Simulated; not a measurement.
# Cu3O7CaBa2, r2SCAN: a self-consistent calculation at fixed positions

Program: an electronic-structure code (development build), plane waves with its own PAW datasets. The cell is a known structure type with other elements put in, then strained and with its atoms displaced. It was generated, and needn't be a real material.

## Input

Lengths are in Å, energies in eV and positions fractional. Keys for the starting density, mixing and convergence are left out.

```yaml
crystal:
  lattice:
    - [3.697718, -0.111731, -0.077731]
    - [-0.113357, 3.931714, -0.034669]
    - [-0.236907, -0.104148, 11.643064]
  atoms:
    - { symbol: Cu, position: [0.014647, 0.000492, 0.004106] }
    - { symbol: O, position: [0.021522, 0.501506, 0.010169] }
    - { symbol: Ca, position: [0.488253, 0.494063, 0.493773] }
    - { symbol: O, position: [0.503765, 0.9753, 0.367701] }
    - { symbol: O, position: [0.507349, 0.002688, 0.632531] }
    - { symbol: O, position: [0.027561, 0.470346, 0.345546] }
    - { symbol: O, position: [0.977968, 0.503006, 0.650303] }
    - { symbol: Cu, position: [0.986276, 0.974305, 0.347837] }
    - { symbol: Cu, position: [0.98935, 0.992076, 0.644158] }
    - { symbol: O, position: [0.02375, 0.993722, 0.165504] }
    - { symbol: O, position: [0.991029, 0.987634, 0.824799] }
    - { symbol: Ba, position: [0.495118, 0.496542, 0.19011] }
    - { symbol: Ba, position: [0.514548, 0.512648, 0.80453] }
kpoints:
  mp_grid: { grid: [5, 5, 2], shift: [0.0, 0.0, 0.5] }
magnetization:
  spin_polarized: false
scf:
  occupations: { method: cold, width: 0.0936 }
  lower_state_search: "off"
hamiltonian:
  pseudopotentials: { kind: paw }
  xc: r2scan
basis:
  ecutwfc: 500
```

## Result

- Free energy: -37628.0652 eV per cell, -2894.4666 eV per atom (its zero depends on the PAW datasets)
- Energy extrapolated to zero smearing: -37628.0677 eV per cell
- Valence electrons: 129
- k-points at the start of the run: 25
- Spin: not polarised

Electrons near each atom are the smooth valence density's integral over a sphere (radii in Å: Cu 1.40, O 0.95, Ca 1.40, Ba 1.40). The spheres may overlap, only waves up to 11 Å⁻¹ are summed, and the values aren't ionic charges.

| Atom | Electrons |
|---|---|
| Cu 1 | 18.87 |
| O 2 | 5.61 |
| Ca 3 | 8.54 |
| O 4 | 5.73 |
| O 5 | 5.73 |
| O 6 | 5.69 |
| O 7 | 5.68 |
| Cu 8 | 19.36 |
| Cu 9 | 19.43 |
| O 10 | 5.66 |
| O 11 | 5.63 |
| Ba 12 | 7.50 |
| Ba 13 | 7.49 |

Long-wave Fourier components of the smooth valence density, as its integral over the cell times exp(-iG·r), in electrons:

| h k l | d, Å | Re | Im |
|---|---|---|---|
| 0 0 1 | 11.634 | -9.76 | -1.58 |
| 0 0 2 | 5.817 | -0.78 | -2.31 |
| 0 1 0 | 3.926 | 35.3 | 3.84 |
| 0 0 3 | 3.878 | 42.5 | -1.78 |
| 0 1 -1 | 3.742 | -1.56 | -1.33 |
| 0 1 1 | 3.698 | -0.37 | -1.30 |
| 1 0 0 | 3.691 | 45.3 | -0.20 |
| 1 0 -1 | 3.561 | 13.5 | -2.52 |
| 1 0 1 | 3.476 | 8.38 | -4.11 |
| 0 1 -2 | 3.284 | 0.76 | -0.24 |
| 0 1 2 | 3.225 | -2.92 | -2.67 |
| 1 0 -2 | 3.177 | 3.48 | -0.60 |
| 1 0 2 | 3.058 | 3.26 | -5.32 |
| 0 0 4 | 2.909 | -18.2 | -4.84 |

This state isn't known to be the ground state.
